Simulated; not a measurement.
# Ba2Ru2La2H6, r2SCAN: a self-consistent calculation at fixed positions

Program: an electronic-structure code (development build), plane waves with its own PAW datasets. The cell is a known structure type with other elements put in, at an estimated volume. It was generated, and needn't be a real material.

## Input

Lengths are in Å, energies in eV and positions fractional. Keys for the starting density, mixing and convergence are left out.

```yaml
crystal:
  lattice:
    - [3.105079, 5.378153, 0.0]
    - [-3.105079, 5.378153, 0.0]
    - [0.0, 0.0, 6.223507]
  atoms:
    - { symbol: Ba, position: [0.6667, 0.6666, 0.25] }
    - { symbol: Ba, position: [0.3334, 0.3333, 0.75] }
    - { symbol: Ru, position: [0.3333, 0.3334, 0.25] }
    - { symbol: Ru, position: [0.6666, 0.6667, 0.75] }
    - { symbol: La, position: [0.0, 0.0, 0.0] }
    - { symbol: La, position: [0.0, 0.0, 0.5] }
    - { symbol: H, position: [0.1563, 0.1562, 0.25] }
    - { symbol: H, position: [0.8438, 0.3125, 0.75] }
    - { symbol: H, position: [0.6875, 0.1563, 0.25] }
    - { symbol: H, position: [0.8437, 0.8438, 0.75] }
    - { symbol: H, position: [0.1562, 0.6875, 0.25] }
    - { symbol: H, position: [0.3125, 0.8437, 0.75] }
kpoints:
  mp_grid: { grid: [4, 4, 3], shift: [0.0, 0.0, 0.0] }
magnetization:
  spin_polarized: false
scf:
  occupations: { method: fermi_dirac }
  lower_state_search: "off"
hamiltonian:
  pseudopotentials: { kind: paw }
  xc: r2scan
basis:
  ecutwfc: 500
```

## Result

- Free energy: -36336.0528 eV per cell, -3028.0044 eV per atom (its zero depends on the PAW datasets)
- Energy extrapolated to zero smearing: -36335.9536 eV per cell
- Valence electrons: 80
- k-points at the start of the run: 20
- Spin: not polarised

Electrons near each atom are the smooth valence density's integral over a sphere (radii in Å: Ba 1.40, Ru 1.40, La 1.40, H 0.66). The spheres may overlap, only waves up to 11 Å⁻¹ are summed, and the values aren't ionic charges.

| Atom | Electrons |
|---|---|
| Ba 1 | 7.42 |
| Ba 2 | 7.42 |
| Ru 3 | 14.99 |
| Ru 4 | 14.99 |
| La 5 | 8.36 |
| La 6 | 8.36 |
| H 7 | 0.69 |
| H 8 | 0.69 |
| H 9 | 0.69 |
| H 10 | 0.69 |
| H 11 | 0.69 |
| H 12 | 0.69 |

Long-wave Fourier components of the smooth valence density, as its integral over the cell times exp(-iG·r), in electrons:

| h k l | d, Å | Re | Im |
|---|---|---|---|
| 0 1 0 | 5.378 | -3.86 | 0.00 |
| 1 0 0 | 5.378 | -3.86 | 0.00 |
| 1 1 0 | 5.378 | -3.85 | 0.00 |
| 0 1 1 | 4.069 | -13.1 | 0.01 |
| 0 1 -1 | 4.069 | 13.1 | -0.01 |
| 1 0 1 | 4.069 | -13.1 | -0.01 |
| 1 0 -1 | 4.069 | 13.1 | 0.01 |
| 1 1 1 | 4.069 | 13.1 | 0.00 |
| 1 1 -1 | 4.069 | -13.1 | 0.00 |
| 0 0 2 | 3.112 | -23.1 | 0.00 |
| 1 -1 0 | 3.105 | 34.5 | 0.01 |
| 1 2 0 | 3.105 | 34.5 | 0.00 |
| 2 1 0 | 3.105 | 34.5 | 0.00 |
| 0 1 2 | 2.693 | 16.6 | 0.00 |

This state isn't known to be the ground state.
